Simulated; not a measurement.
# PrS2Na, BLYP: a self-consistent calculation at fixed positions

Program: an electronic-structure code (development build), plane waves with its own PAW datasets. The cell is a known structure type with other elements put in, at an estimated volume. It was generated, and needn't be a real material.

## Input

Lengths are in Å, energies in eV and positions fractional. Keys for the starting density, mixing and convergence are left out.

```yaml
crystal:
  lattice:
    - [3.974526, 0.0, 0.0]
    - [-1.987263, 3.442047, 0.0]
    - [-1.987263, 1.147349, 7.186661]
  atoms:
    - { symbol: Pr, position: [0.5, 0.5, 0.5] }
    - { symbol: S, position: [0.2329, 0.7671, 0.6987] }
    - { symbol: S, position: [0.7671, 0.2329, 0.3013] }
    - { symbol: Na, position: [0.0, 0.0, 0.0] }
kpoints:
  mp_grid: { grid: [5, 5, 3], shift: [0.5, 0.5, 0.5] }
magnetization:
  spin_polarized: false
scf:
  occupations: { method: methfessel_paxton, width: 0.0115 }
  lower_state_search: "off"
hamiltonian:
  pseudopotentials: { kind: paw }
  xc: blyp
basis:
  ecutwfc: 420
```

## Result

- Free energy: -10262.9532 eV per cell, -2565.7383 eV per atom (its zero depends on the PAW datasets)
- Energy extrapolated to zero smearing: -10262.9532 eV per cell
- Valence electrons: 34
- k-points at the start of the run: 24
- Spin: not polarised

Electrons near each atom are the smooth valence density's integral over a sphere (radii in Å: Pr 1.40, S 1.32, Na 1.40). The spheres may overlap, only waves up to 11 Å⁻¹ are summed, and the values aren't ionic charges.

| Atom | Electrons |
|---|---|
| Pr 1 | 10.56 |
| S 2 | 5.47 |
| S 3 | 5.47 |
| Na 4 | 8.16 |

Long-wave Fourier components of the smooth valence density, as its integral over the cell times exp(-iG·r), in electrons:

| h k l | d, Å | Re | Im |
|---|---|---|---|
| 0 0 1 | 7.187 | -6.01 | 0.00 |
| 0 0 2 | 3.593 | 8.45 | 0.00 |
| 1 -1 -1 | 3.399 | 1.11 | 0.00 |
| 0 1 0 | 3.399 | 1.11 | 0.00 |
| 1 0 0 | 3.399 | 1.11 | 0.00 |
| 0 1 1 | 3.279 | 7.08 | 0.00 |
| 1 0 -1 | 3.279 | 7.08 | 0.00 |
| 1 -1 0 | 3.279 | 7.08 | 0.00 |
| 1 -1 -2 | 2.901 | 16.6 | 0.00 |
| 0 1 -1 | 2.901 | 16.6 | 0.00 |
| 1 0 1 | 2.901 | 16.6 | 0.00 |
| 0 1 2 | 2.690 | 3.81 | 0.00 |
| 1 0 -2 | 2.690 | 3.81 | 0.00 |
| 1 -1 1 | 2.690 | 3.81 | 0.00 |

This state isn't known to be the ground state.
